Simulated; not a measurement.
# BeI2O2, a composed functional: a self-consistent calculation at fixed positions

Program: an electronic-structure code (development build), plane waves with its own PAW datasets. The cell is a known structure type with other elements put in, then strained and with its atoms displaced. It was generated, and needn't be a real material.

## Input

Lengths are in Å, energies in eV and positions fractional. Keys for the starting density, mixing and convergence are left out.

```yaml
crystal:
  lattice:
    - [-0.083191, 3.907164, 0.023957]
    - [3.757434, -0.079856, -0.040181]
    - [1.926246, 1.862646, -8.578748]
  atoms:
    - { symbol: Be, position: [0.044555, 0.941099, 0.985132] }
    - { symbol: I, position: [0.20495, 0.108435, 0.690037] }
    - { symbol: I, position: [0.834013, 0.887113, 0.311806] }
    - { symbol: O, position: [0.4679, 0.078494, 0.007632] }
    - { symbol: O, position: [0.957986, 0.480793, 0.998775] }
kpoints:
  mp_grid: { grid: [3, 3, 1], shift: [0, 0, 0] }
magnetization:
  spin_polarized: false
scf:
  occupations: { method: fermi_dirac }
hamiltonian:
  pseudopotentials: { kind: paw }
  xc: { preset: r2scan0, exx: 0.066 }
basis:
  ecutwfc: 500
```

## Result

The hybrid ran on the mesh above. Its free energy and density were then corrected to a 5×5×2 mesh, by adding the change that an r2SCAN run showed between the two meshes.

- Free energy: -16279.1384 eV per cell, -3255.8277 eV per atom (its zero depends on the PAW datasets)
- Valence electrons: 48
- k-points at the start of the run: 5
- Spin: not polarised

Electrons near each atom are the smooth valence density's integral over a sphere (radii in Å: Be 1.31, I 1.40, O 0.95). The spheres may overlap, only waves up to 11 Å⁻¹ are summed, and the values aren't ionic charges.

| Atom | Electrons |
|---|---|
| Be 1 | 2.28 |
| I 2 | 14.89 |
| I 3 | 14.83 |
| O 4 | 5.34 |
| O 5 | 5.39 |

Long-wave Fourier components of the smooth valence density, as its integral over the cell times exp(-iG·r), in electrons:

| h k l | d, Å | Re | Im |
|---|---|---|---|
| 0 0 1 | 8.569 | 1.56 | -0.01 |
| 0 0 2 | 4.284 | -7.10 | -0.04 |
| 1 0 0 | 3.816 | 9.93 | -1.09 |
| 1 0 1 | 3.797 | 17.2 | -1.72 |
| 0 1 1 | 3.683 | 7.09 | -2.74 |
| 0 1 0 | 3.651 | 17.9 | -2.41 |
| 1 0 -1 | 3.241 | -20.7 | 2.25 |
| 1 0 2 | 3.206 | -19.0 | 3.34 |
| 0 1 2 | 3.168 | -21.3 | -2.89 |
| 0 1 -1 | 3.108 | -18.3 | -2.68 |
| 0 0 3 | 2.856 | 26.2 | -0.70 |
| 1 -1 0 | 2.765 | 9.43 | -5.75 |
| 1 1 1 | 2.651 | 10.5 | -2.22 |
| 1 -1 -1 | 2.650 | -20.1 | -1.71 |

This state isn't known to be the ground state.
